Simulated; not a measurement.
# H6V2K2, r2SCAN: a self-consistent calculation at fixed positions

Program: an electronic-structure code (development build), plane waves with its own PAW datasets. The cell is a known structure type with other elements put in, at an estimated volume. It was generated, and needn't be a real material.

## Input

Lengths are in Å, energies in eV and positions fractional. Keys for the starting density, mixing and convergence are left out.

```yaml
crystal:
  lattice:
    - [7.986368, 0.0, 0.0]
    - [0.0, 3.993184, 0.0]
    - [0.0, 0.0, 3.993184]
  atoms:
    - { symbol: H, position: [0.0, 0.5, 0.5] }
    - { symbol: H, position: [0.5, 0.5, 0.5] }
    - { symbol: H, position: [0.25, 0.0, 0.5] }
    - { symbol: H, position: [0.75, 0.0, 0.5] }
    - { symbol: H, position: [0.25, 0.5, 0.0] }
    - { symbol: H, position: [0.75, 0.5, 0.0] }
    - { symbol: V, position: [0.25, 0.5, 0.5], spin: 2.0 }
    - { symbol: V, position: [0.75, 0.5, 0.5], spin: -2.0 }
    - { symbol: K, position: [0.0, 0.0, 0.0] }
    - { symbol: K, position: [0.5, 0.0, 0.0] }
kpoints:
  mp_grid: { grid: [3, 5, 5], shift: [0.0, 0.0, 0.0] }
magnetization:
  spin_polarized: true
scf:
  occupations: { method: fermi_dirac, width: 0.0114 }
hamiltonian:
  pseudopotentials: { kind: paw }
  xc: r2scan
basis:
  ecutwfc: 500
```

## Result

- Free energy: -9017.2089 eV per cell, -901.7209 eV per atom (its zero depends on the PAW datasets)
- Energy extrapolated to zero smearing: -9017.2089 eV per cell
- Valence electrons: 50
- k-points at the start of the run: 12
- Spin: collinear
- Total spin moment of the cell: about 0.0 μB

Electrons near each atom are the smooth valence density's integral over a sphere (radii in Å: H 0.66, V 1.40, K 1.40). The spheres may overlap, only waves up to 11 Å⁻¹ are summed, and the values aren't ionic charges. The spin moments are the program's own, from other spheres that don't overlap.

| Atom | Electrons | Spin moment, μB |
|---|---|---|
| H 1 | 0.67 | 0.00 |
| H 2 | 0.67 | 0.00 |
| H 3 | 0.67 | -0.01 |
| H 4 | 0.67 | 0.01 |
| H 5 | 0.67 | -0.01 |
| H 6 | 0.67 | 0.01 |
| V 7 | 11.85 | 2.05 |
| V 8 | 11.85 | -2.05 |
| K 9 | 7.88 | 0.00 |
| K 10 | 7.88 | 0.00 |

Long-wave Fourier components of the smooth valence density, as its integral over the cell times exp(-iG·r), in electrons:

| h k l | d, Å | Re | Im |
|---|---|---|---|
| 0 0 1 | 3.993 | -8.95 | 0.00 |
| 0 1 0 | 3.993 | -8.95 | 0.00 |
| 2 0 0 | 3.993 | -8.94 | 0.00 |
| 0 1 1 | 2.824 | 24.0 | 0.00 |
| 0 1 -1 | 2.824 | 24.0 | 0.00 |
| 2 0 1 | 2.824 | 24.0 | 0.00 |
| 2 0 -1 | 2.824 | 24.0 | 0.00 |
| 2 1 0 | 2.824 | 24.0 | 0.00 |
| 2 -1 0 | 2.824 | 24.0 | 0.00 |
| 2 1 1 | 2.305 | -2.46 | 0.00 |
| 2 1 -1 | 2.305 | -2.46 | 0.00 |
| 2 -1 1 | 2.305 | -2.46 | 0.00 |
| 2 -1 -1 | 2.305 | -2.46 | 0.00 |
| 0 0 2 | 1.997 | 20.3 | 0.00 |

This state isn't known to be the ground state.
